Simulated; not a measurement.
# Rb2VF6, r2SCAN: a self-consistent calculation at fixed positions

Program: an electronic-structure code (development build), plane waves with its own PAW datasets. The cell is a known structure type with other elements put in, at an estimated volume. It was generated, and needn't be a real material.

## Input

Lengths are in Å, energies in eV and positions fractional. Keys for the starting density, mixing and convergence are left out.

```yaml
crystal:
  lattice:
    - [0.0, 4.16777864, 4.16777864]
    - [4.16777864, 0.0, 4.16777864]
    - [4.16777864, 4.16777864, 0.0]
  atoms:
    - { symbol: Rb, position: [0.25, 0.25, 0.25] }
    - { symbol: Rb, position: [0.75, 0.75, 0.75] }
    - { symbol: V, position: [0.0, 0.0, 0.0] }
    - { symbol: F, position: [0.795, 0.205, 0.205] }
    - { symbol: F, position: [0.205, 0.795, 0.205] }
    - { symbol: F, position: [0.205, 0.795, 0.795] }
    - { symbol: F, position: [0.795, 0.205, 0.795] }
    - { symbol: F, position: [0.205, 0.205, 0.795] }
    - { symbol: F, position: [0.795, 0.795, 0.205] }
kpoints:
  mp_grid: { grid: [4, 4, 4], shift: [0.0, 0.0, 0.0] }
magnetization:
  spin_polarized: false
scf:
  occupations: { method: methfessel_paxton, width: 0.0292 }
  lower_state_search: "off"
hamiltonian:
  pseudopotentials: { kind: paw }
  xc: r2scan
basis:
  ecutwfc: 500
```

## Result

- Free energy: -14340.7887 eV per cell, -1593.4210 eV per atom (its zero depends on the PAW datasets)
- Energy extrapolated to zero smearing: -14340.7891 eV per cell
- Valence electrons: 73
- k-points at the start of the run: 8
- Spin: not polarised

Electrons near each atom are the smooth valence density's integral over a sphere (radii in Å: Rb 1.40, V 1.40, F 0.96). The spheres may overlap, only waves up to 11 Å⁻¹ are summed, and the values aren't ionic charges.

| Atom | Electrons |
|---|---|
| Rb 1 | 7.47 |
| Rb 2 | 7.47 |
| V 3 | 16.58 |
| F 4 | 6.84 |
| F 5 | 6.84 |
| F 6 | 6.84 |
| F 7 | 6.84 |
| F 8 | 6.84 |
| F 9 | 6.84 |

Long-wave Fourier components of the smooth valence density, as its integral over the cell times exp(-iG·r), in electrons:

| h k l | d, Å | Re | Im |
|---|---|---|---|
| 0 0 1 | 4.812 | 21.1 | 0.00 |
| 0 1 0 | 4.812 | 21.1 | 0.00 |
| 1 0 0 | 4.812 | 21.1 | 0.00 |
| 1 1 1 | 4.812 | 21.1 | 0.00 |
| 0 1 1 | 4.168 | 12.7 | 0.00 |
| 1 0 1 | 4.168 | 12.7 | 0.00 |
| 1 1 0 | 4.168 | 12.7 | 0.00 |
| 0 1 -1 | 2.947 | 8.69 | 0.00 |
| 1 0 -1 | 2.947 | 8.69 | 0.00 |
| 1 1 2 | 2.947 | 8.69 | 0.00 |
| 1 2 1 | 2.947 | 8.69 | 0.00 |
| 1 -1 0 | 2.947 | 8.69 | 0.00 |
| 2 1 1 | 2.947 | 8.69 | 0.00 |
| 0 1 2 | 2.513 | 5.22 | 0.00 |

This state isn't known to be the ground state.
